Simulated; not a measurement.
# Ir4Lu4Ge4, a composed functional: a self-consistent calculation at fixed positions

Program: an electronic-structure code (development build), plane waves with its own PAW datasets. The cell is a slab in vacuum. It was generated, and needn't be a real material.

## Input

Lengths are in Å, energies in eV and positions fractional. Keys for the starting density, mixing and convergence are left out.

```yaml
crystal:
  lattice:
    - [6.752413, 0.0, 0.0]
    - [3.0e-06, 4.244294, 0.0]
    - [0.0, 0.0, 14.938793]
  atoms:
    - { symbol: Ir, position: [0.335774, 0.258524, 0.26703] }
    - { symbol: Ir, position: [0.179432, 0.738497, 0.509879] }
    - { symbol: Ir, position: [0.884773, 0.246571, 0.087962] }
    - { symbol: Ir, position: [0.643671, 0.745069, 0.317761] }
    - { symbol: Lu, position: [0.989018, 0.265626, 0.391127] }
    - { symbol: Lu, position: [0.529297, 0.757952, 0.147626] }
    - { symbol: Lu, position: [0.467363, 0.315134, 0.464078] }
    - { symbol: Lu, position: [0.954089, 0.762634, 0.208175] }
    - { symbol: Ge, position: [0.230049, 0.252931, 0.112723] }
    - { symbol: Ge, position: [0.225964, 0.761894, 0.367963] }
    - { symbol: Ge, position: [0.67975, 0.204324, 0.224359] }
    - { symbol: Ge, position: [0.792932, 0.715187, 0.50766] }
kpoints:
  mp_grid: { grid: [3, 4, 1], shift: [0.5, 0.0, 0.0] }
magnetization:
  spin_polarized: false
scf:
  occupations: { method: fermi_dirac }
  lower_state_search: "off"
hamiltonian:
  pseudopotentials: { kind: paw }
  xc: { exchange: { b88: 0.56, slater: 0.44 }, correlation: pbe }
basis:
  ecutwfc: 420
```

## Result

- Free energy: -122633.5741 eV per cell, -10219.4645 eV per atom (its zero depends on the PAW datasets)
- Energy extrapolated to zero smearing: -122633.4207 eV per cell
- Valence electrons: 224
- k-points at the start of the run: 7
- Spin: not polarised

Electrons near each atom are the smooth valence density's integral over a sphere (radii in Å: Ir 1.40, Lu 1.40, Ge 1.40). The spheres may overlap, only waves up to 11 Å⁻¹ are summed, and the values aren't ionic charges.

| Atom | Electrons |
|---|---|
| Ir 1 | 16.05 |
| Ir 2 | 16.13 |
| Ir 3 | 15.94 |
| Ir 4 | 16.01 |
| Lu 5 | 22.98 |
| Lu 6 | 23.12 |
| Lu 7 | 22.86 |
| Lu 8 | 23.14 |
| Ge 9 | 13.15 |
| Ge 10 | 13.66 |
| Ge 11 | 13.71 |
| Ge 12 | 12.78 |

Long-wave Fourier components of the smooth valence density, as its integral over the cell times exp(-iG·r), in electrons:

| h k l | d, Å | Re | Im |
|---|---|---|---|
| 0 0 1 | 14.939 | -43.2 | -136 |
| 0 0 2 | 7.469 | -2.72 | -7.06 |
| 1 0 0 | 6.752 | 2.18 | 1.40 |
| 1 0 1 | 6.153 | 6.56 | 15.4 |
| 1 0 -1 | 6.153 | -6.77 | 13.0 |
| 1 0 2 | 5.009 | 18.1 | -8.37 |
| 1 0 -2 | 5.009 | -7.81 | -18.6 |
| 0 0 3 | 4.980 | -53.3 | -23.9 |
| 0 1 0 | 4.244 | -7.78 | 1.92 |
| 0 1 1 | 4.083 | 13.9 | -7.86 |
| 0 1 -1 | 4.083 | 14.0 | -3.42 |
| 1 0 3 | 4.008 | 0.35 | -13.4 |
| 1 0 -3 | 4.008 | 26.4 | 2.35 |
| 0 0 4 | 3.735 | -0.36 | 20.2 |

This state isn't known to be the ground state.
